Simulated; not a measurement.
# Mo10B4Si2, r2SCAN: a self-consistent calculation at fixed positions

Program: an electronic-structure code (development build), plane waves with its own PAW datasets. The cell is strained, with displaced atoms. It was generated, and needn't be a real material.

## Input

Lengths are in Å, energies in eV and positions fractional. Keys for the starting density, mixing and convergence are left out.

```yaml
crystal:
  lattice:
    - [0.002989, 5.858898, 0.018031]
    - [5.901206, 0.002989, -0.044209]
    - [2.992735, 2.914369, -5.376859]
  atoms:
    - { symbol: Mo, position: [0.798007, 0.298388, 0.741792] }
    - { symbol: Mo, position: [0.298641, 0.481187, 0.72678] }
    - { symbol: Mo, position: [0.48592, 0.978458, 0.718592] }
    - { symbol: Mo, position: [0.986358, 0.804448, 0.724958] }
    - { symbol: Mo, position: [0.708944, 0.521737, 0.266179] }
    - { symbol: Mo, position: [0.199873, 0.708172, 0.26857] }
    - { symbol: Mo, position: [0.025322, 0.198088, 0.278383] }
    - { symbol: Mo, position: [0.524601, 0.029266, 0.272397] }
    - { symbol: Mo, position: [0.010733, 0.008061, 0.99013] }
    - { symbol: Mo, position: [0.505168, 0.51165, 0.000968] }
    - { symbol: B, position: [0.874499, 0.360608, 0.003373] }
    - { symbol: B, position: [0.366501, 0.123251, 0.005719] }
    - { symbol: B, position: [0.130471, 0.627433, 0.002198] }
    - { symbol: B, position: [0.630901, 0.870152, 0.000417] }
    - { symbol: Si, position: [0.252575, 0.250764, 0.493668] }
    - { symbol: Si, position: [0.748276, 0.755101, 0.497643] }
kpoints:
  mp_grid: { grid: [4, 4, 4], shift: [0.5, 0.0, 0.0] }
magnetization:
  spin_polarized: false
scf:
  occupations: { method: fermi_dirac, width: 0.0135 }
  lower_state_search: "off"
hamiltonian:
  pseudopotentials: { kind: paw }
  xc: r2scan
basis:
  ecutwfc: 500
```

## Result

- Free energy: -51585.0121 eV per cell, -3224.0633 eV per atom (its zero depends on the PAW datasets)
- Energy extrapolated to zero smearing: -51585.0094 eV per cell
- Valence electrons: 160
- k-points at the start of the run: 32
- Spin: not polarised

Electrons near each atom are the smooth valence density's integral over a sphere (radii in Å: Mo 1.40, B 1.15, Si 1.40). The spheres may overlap, only waves up to 11 Å⁻¹ are summed, and the values aren't ionic charges.

| Atom | Electrons |
|---|---|
| Mo 1 | 13.20 |
| Mo 2 | 13.15 |
| Mo 3 | 13.15 |
| Mo 4 | 13.19 |
| Mo 5 | 13.18 |
| Mo 6 | 13.20 |
| Mo 7 | 13.20 |
| Mo 8 | 13.20 |
| Mo 9 | 13.51 |
| Mo 10 | 13.47 |
| B 11 | 3.47 |
| B 12 | 3.40 |
| B 13 | 3.43 |
| B 14 | 3.41 |
| Si 15 | 4.39 |
| Si 16 | 4.35 |

Long-wave Fourier components of the smooth valence density, as its integral over the cell times exp(-iG·r), in electrons:

| h k l | d, Å | Re | Im |
|---|---|---|---|
| 0 0 1 | 5.363 | 14.4 | 0.24 |
| 0 1 1 | 5.203 | -1.88 | 0.24 |
| 1 0 0 | 5.155 | 0.57 | -0.35 |
| 0 1 0 | 5.138 | 1.22 | -0.06 |
| 1 0 1 | 5.128 | 0.36 | 1.11 |
| 1 1 1 | 4.160 | -1.21 | -1.08 |
| 1 -1 0 | 4.155 | -2.90 | -0.22 |
| 1 -1 -1 | 3.309 | 14.9 | -0.38 |
| 1 1 2 | 3.297 | 13.2 | 0.07 |
| 1 1 0 | 3.277 | 15.0 | -1.45 |
| 1 -1 1 | 3.261 | 11.7 | 0.16 |
| 0 1 2 | 3.079 | 2.82 | 1.16 |
| 1 0 -1 | 3.061 | 0.22 | 0.35 |
| 1 0 2 | 3.044 | -1.64 | 2.07 |

This state isn't known to be the ground state.
